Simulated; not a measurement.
# Li2SePtAl2, a composed functional: a self-consistent calculation at fixed positions

Program: an electronic-structure code (development build), plane waves with its own PAW datasets. The cell is a stack of two films. It was generated, and needn't be a real material.

## Input

Lengths are in Å, energies in eV and positions fractional. Keys for the starting density, mixing and convergence are left out.

```yaml
crystal:
  lattice:
    - [4.117351, 0.058835, -0.004829]
    - [2.109629, 3.678152, -0.059225]
    - [-0.008897, -0.120866, 7.531788]
  atoms:
    - { symbol: Li, position: [0.041094, 0.429022, 0.18872] }
    - { symbol: Li, position: [0.712033, 0.152862, 0.406006] }
    - { symbol: Se, position: [0.787146, 0.057857, 0.060845] }
    - { symbol: Pt, position: [0.421397, 0.032945, 0.708107] }
    - { symbol: Al, position: [0.767715, 0.332963, 0.842914] }
    - { symbol: Al, position: [0.025913, 0.674481, 0.595855] }
kpoints:
  mp_grid: { grid: [5, 5, 3], shift: [0.5, 0.0, 0.0] }
magnetization:
  spin_polarized: false
scf:
  occupations: { method: fermi_dirac }
  lower_state_search: "off"
hamiltonian:
  pseudopotentials: { kind: paw }
  xc: { exchange: r2scan, correlation: pbe }
total_charge: 1
basis:
  ecutwfc: 500
```

## Result

- Free energy: -19512.9196 eV per cell, -3252.1533 eV per atom (its zero depends on the PAW datasets)
- Energy extrapolated to zero smearing: -19512.8799 eV per cell
- Valence electrons: 45
- k-points at the start of the run: 38
- Spin: not polarised

Electrons near each atom are the smooth valence density's integral over a sphere (radii in Å: Li 1.40, Se 1.40, Pt 1.40, Al 1.40). The spheres may overlap, only waves up to 11 Å⁻¹ are summed, and the values aren't ionic charges.

| Atom | Electrons |
|---|---|
| Li 1 | 2.60 |
| Li 2 | 2.66 |
| Se 3 | 15.26 |
| Pt 4 | 17.12 |
| Al 5 | 2.52 |
| Al 6 | 2.19 |

Long-wave Fourier components of the smooth valence density, as its integral over the cell times exp(-iG·r), in electrons:

| h k l | d, Å | Re | Im |
|---|---|---|---|
| 0 0 1 | 7.529 | 7.74 | 9.68 |
| 0 0 2 | 3.764 | -2.87 | -14.9 |
| 0 1 0 | 3.646 | 22.5 | -9.49 |
| 1 1 0 | 3.629 | -5.49 | 8.05 |
| 1 0 0 | 3.542 | -5.85 | 7.91 |
| 0 1 -1 | 3.323 | 6.13 | -10.8 |
| 1 1 -1 | 3.291 | 0.62 | 19.7 |
| 1 1 1 | 3.247 | 14.9 | -4.28 |
| 0 1 1 | 3.242 | 4.81 | 4.55 |
| 1 0 1 | 3.222 | 15.3 | -1.43 |
| 1 0 -1 | 3.188 | -3.70 | 22.1 |
| 0 1 -2 | 2.661 | 2.65 | 8.39 |
| 1 1 -2 | 2.635 | 10.3 | 5.93 |
| 1 0 2 | 2.598 | 9.91 | 12.5 |

This state isn't known to be the ground state.
